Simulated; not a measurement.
# Sb4As2S4, PBE: a self-consistent calculation at fixed positions

Program: an electronic-structure code (development build), plane waves with its own PAW datasets. The cell is strained, with displaced atoms. It was generated, and needn't be a real material.

## Input

Lengths are in Å, energies in eV and positions fractional. Keys for the starting density, mixing and convergence are left out.

```yaml
crystal:
  lattice:
    - [0.038464, 3.866396, -0.013132]
    - [5.335421, -1.880976, 0.004945]
    - [-0.024342, 1.97021, -11.172415]
  atoms:
    - { symbol: Sb, position: [0.958839, 0.731759, 0.821727] }
    - { symbol: Sb, position: [0.049916, 0.280512, 0.162846] }
    - { symbol: Sb, position: [0.788045, 0.233195, 0.605738] }
    - { symbol: Sb, position: [0.190064, 0.77285, 0.399811] }
    - { symbol: As, position: [0.394258, 0.778726, 0.987031] }
    - { symbol: As, position: [0.617424, 0.23162, 0.023661] }
    - { symbol: S, position: [0.207889, 0.185387, 0.765445] }
    - { symbol: S, position: [0.803631, 0.810008, 0.233012] }
    - { symbol: S, position: [0.614655, 0.800288, 0.594835] }
    - { symbol: S, position: [0.368792, 0.213344, 0.411298] }
kpoints:
  mp_grid: { grid: [5, 4, 2], shift: [0.0, 0.5, 0.0] }
magnetization:
  spin_polarized: false
scf:
  occupations: { method: fermi_dirac }
  lower_state_search: "off"
hamiltonian:
  pseudopotentials: { kind: paw }
  xc: pbe
basis:
  ecutwfc: 420
```

## Result

- Free energy: -39259.1298 eV per cell, -3925.9130 eV per atom (its zero depends on the PAW datasets)
- Energy extrapolated to zero smearing: -39259.1232 eV per cell
- Valence electrons: 114
- k-points at the start of the run: 20
- Spin: not polarised

Electrons near each atom are the smooth valence density's integral over a sphere (radii in Å: Sb 1.40, As 1.40, S 1.32). The spheres may overlap, only waves up to 11 Å⁻¹ are summed, and the values aren't ionic charges.

| Atom | Electrons |
|---|---|
| Sb 1 | 13.03 |
| Sb 2 | 13.14 |
| Sb 3 | 13.04 |
| Sb 4 | 12.98 |
| As 5 | 14.01 |
| As 6 | 14.21 |
| S 7 | 5.32 |
| S 8 | 5.24 |
| S 9 | 5.38 |
| S 10 | 5.33 |

Long-wave Fourier components of the smooth valence density, as its integral over the cell times exp(-iG·r), in electrons:

| h k l | d, Å | Re | Im |
|---|---|---|---|
| 0 0 1 | 11.166 | 11.3 | 0.27 |
| 0 0 2 | 5.583 | 13.4 | -3.47 |
| 0 1 0 | 5.354 | 9.09 | -0.10 |
| 0 1 -1 | 4.835 | 3.77 | -1.71 |
| 0 1 1 | 4.821 | -7.90 | -0.10 |
| 0 1 -2 | 3.871 | 38.5 | -1.98 |
| 0 1 2 | 3.857 | -30.8 | -0.31 |
| 0 0 3 | 3.722 | 7.30 | -5.53 |
| 1 0 1 | 3.614 | -19.4 | 0.18 |
| 1 0 0 | 3.608 | 5.61 | 0.20 |
| 1 -1 1 | 3.571 | 5.32 | 1.93 |
| 1 -1 0 | 3.563 | -22.3 | -1.53 |
| 1 0 2 | 3.291 | -6.59 | 1.02 |
| 1 0 -1 | 3.277 | 2.17 | 0.25 |

This state isn't known to be the ground state.
